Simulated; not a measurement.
# Bi2EuISe4, BLYP +U: a self-consistent calculation at fixed positions

Program: an electronic-structure code (development build), plane waves with its own PAW datasets. The cell is a known structure type with other elements put in, then strained and with its atoms displaced. It was generated, and needn't be a real material.

## Input

Lengths are in Å, energies in eV and positions fractional. Keys for the starting density, mixing and convergence are left out.

```yaml
crystal:
  lattice:
    - [4.353351, 0.004436, -0.030415]
    - [0.004436, 4.368013, 0.00713]
    - [-0.074118, 0.017375, 10.523433]
  atoms:
    - { symbol: Bi, position: [0.512789, 0.51471, 0.736193] }
    - { symbol: Bi, position: [0.513983, 0.511426, 0.250658] }
    - { symbol: Eu, position: [0.981176, 0.011694, 0.008881], spin: 7.0 }
    - { symbol: I, position: [0.991287, 0.002519, 0.505155] }
    - { symbol: Se, position: [0.485006, 0.016576, 0.844411] }
    - { symbol: Se, position: [0.012405, 0.476772, 0.84126] }
    - { symbol: Se, position: [0.538017, 0.020757, 0.144528] }
    - { symbol: Se, position: [0.008905, 0.490345, 0.134041] }
kpoints:
  mp_grid: { grid: [4, 4, 2], shift: [0.5, 0.5, 0.5] }
magnetization:
  spin_polarized: true
scf:
  occupations: { method: methfessel_paxton, width: 0.0179 }
hamiltonian:
  pseudopotentials: { kind: paw }
  xc: blyp
  hubbard:
    sites: [{ species: Eu, l: f, u_eff: 6.68 }]
    projectors: all-electron-ortho-atomic
basis:
  ecutwfc: 420
```

## Result

- Free energy: -63082.1716 eV per cell, -7885.2715 eV per atom (its zero depends on the PAW datasets)
- Energy extrapolated to zero smearing: -63082.1716 eV per cell
- Valence electrons: 128
- k-points at the start of the run: 16
- Spin: collinear
- Total spin moment of the cell: about 6.5 μB

Electrons near each atom are the smooth valence density's integral over a sphere (radii in Å: Bi 1.40, Eu 1.40, I 1.40, Se 1.40). The spheres may overlap, only waves up to 11 Å⁻¹ are summed, and the values aren't ionic charges. The spin moments are the program's own, from other spheres that don't overlap.

| Atom | Electrons | Spin moment, μB |
|---|---|---|
| Bi 1 | 13.17 | 0.00 |
| Bi 2 | 13.12 | 0.00 |
| Eu 3 | 15.47 | 6.49 |
| I 4 | 15.06 | -0.02 |
| Se 5 | 15.53 | -0.05 |
| Se 6 | 15.54 | -0.05 |
| Se 7 | 15.72 | -0.06 |
| Se 8 | 15.68 | -0.07 |

Eigenvalues of the Hubbard occupation matrices (spin up; spin down):

- Eu 3 4f: 0.86 0.97 0.98 0.99 0.99 0.99 0.99; 0.00 0.00 0.01 0.01 0.01 0.01 0.02

Long-wave Fourier components of the smooth valence density, as its integral over the cell times exp(-iG·r), in electrons:

| h k l | d, Å | Re | Im |
|---|---|---|---|
| 0 0 1 | 10.523 | 35.2 | 1.66 |
| 0 0 2 | 5.261 | -11.3 | -6.17 |
| 0 1 0 | 4.368 | 4.64 | -5.19 |
| 1 0 0 | 4.353 | 4.96 | 4.11 |
| 1 0 -1 | 4.043 | -2.60 | 0.68 |
| 0 1 1 | 4.039 | 0.68 | -4.87 |
| 0 1 -1 | 4.029 | -0.37 | -3.29 |
| 1 0 1 | 4.003 | 5.03 | 1.01 |
| 0 0 3 | 3.507 | -42.4 | -7.97 |
| 1 0 -2 | 3.377 | 36.1 | 1.81 |
| 0 1 2 | 3.366 | 38.6 | -0.67 |
| 0 1 -2 | 3.355 | 37.5 | -0.90 |
| 1 0 2 | 3.331 | 44.0 | -0.62 |
| 1 1 0 | 3.087 | -7.60 | 1.50 |

A later search on this cell and these settings reached a state 1.6 meV per atom lower, so the state above isn't the ground state.
